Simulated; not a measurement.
# Cr2O2Cl2, r2SCAN: a self-consistent calculation at fixed positions

Program: an electronic-structure code (development build), plane waves with its own PAW datasets. The cell is a known structure type with other elements put in, at an estimated volume. It was generated, and needn't be a real material.

## Input

Lengths are in Å, energies in eV and positions fractional. Keys for the starting density, mixing and convergence are left out.

```yaml
crystal:
  lattice:
    - [3.74149508, 0.0, 0.0]
    - [0.0, 7.93196925, 0.0]
    - [0.0, 0.0, 3.29251599]
  atoms:
    - { symbol: Cr, position: [0.0, 0.097, 0.5] }
    - { symbol: Cr, position: [0.5, 0.903, 0.0] }
    - { symbol: O, position: [0.0, 0.917, 0.0] }
    - { symbol: O, position: [0.5, 0.083, 0.5] }
    - { symbol: Cl, position: [0.0, 0.305, 0.0] }
    - { symbol: Cl, position: [0.5, 0.695, 0.5] }
kpoints:
  mp_grid: { grid: [5, 3, 6], shift: [0.0, 0.0, 0.5] }
magnetization:
  spin_polarized: false
scf:
  occupations: { method: fermi_dirac, width: 0.0721 }
  lower_state_search: "off"
hamiltonian:
  pseudopotentials: { kind: paw }
  xc: r2scan
basis:
  ecutwfc: 500
```

## Result

- Free energy: -10072.0159 eV per cell, -1678.6693 eV per atom (its zero depends on the PAW datasets)
- Energy extrapolated to zero smearing: -10071.9457 eV per cell
- Valence electrons: 54
- k-points at the start of the run: 18
- Spin: not polarised

Electrons near each atom are the smooth valence density's integral over a sphere (radii in Å: Cr 1.40, O 0.95, Cl 1.28). The spheres may overlap, only waves up to 11 Å⁻¹ are summed, and the values aren't ionic charges.

| Atom | Electrons |
|---|---|
| Cr 1 | 13.98 |
| Cr 2 | 13.98 |
| O 3 | 5.76 |
| O 4 | 5.76 |
| Cl 5 | 6.26 |
| Cl 6 | 6.26 |

Long-wave Fourier components of the smooth valence density, as its integral over the cell times exp(-iG·r), in electrons:

| h k l | d, Å | Re | Im |
|---|---|---|---|
| 0 1 0 | 7.932 | 26.9 | 0.00 |
| 0 2 0 | 3.966 | 5.13 | 0.00 |
| 1 1 0 | 3.384 | 0.00 | -14.2 |
| 1 -1 0 | 3.384 | 0.00 | 14.2 |
| 0 1 1 | 3.041 | 0.00 | 8.42 |
| 0 1 -1 | 3.041 | 0.00 | 8.42 |
| 1 2 0 | 2.721 | 0.00 | -5.48 |
| 1 -2 0 | 2.721 | 0.00 | 5.48 |
| 0 3 0 | 2.644 | 0.52 | 0.00 |
| 0 2 1 | 2.533 | 0.00 | 25.5 |
| 0 2 -1 | 2.533 | 0.00 | 25.5 |
| 1 0 1 | 2.472 | -3.50 | 0.00 |
| 1 0 -1 | 2.472 | -3.50 | 0.00 |
| 1 1 1 | 2.360 | -7.83 | 0.00 |

This state isn't known to be the ground state.
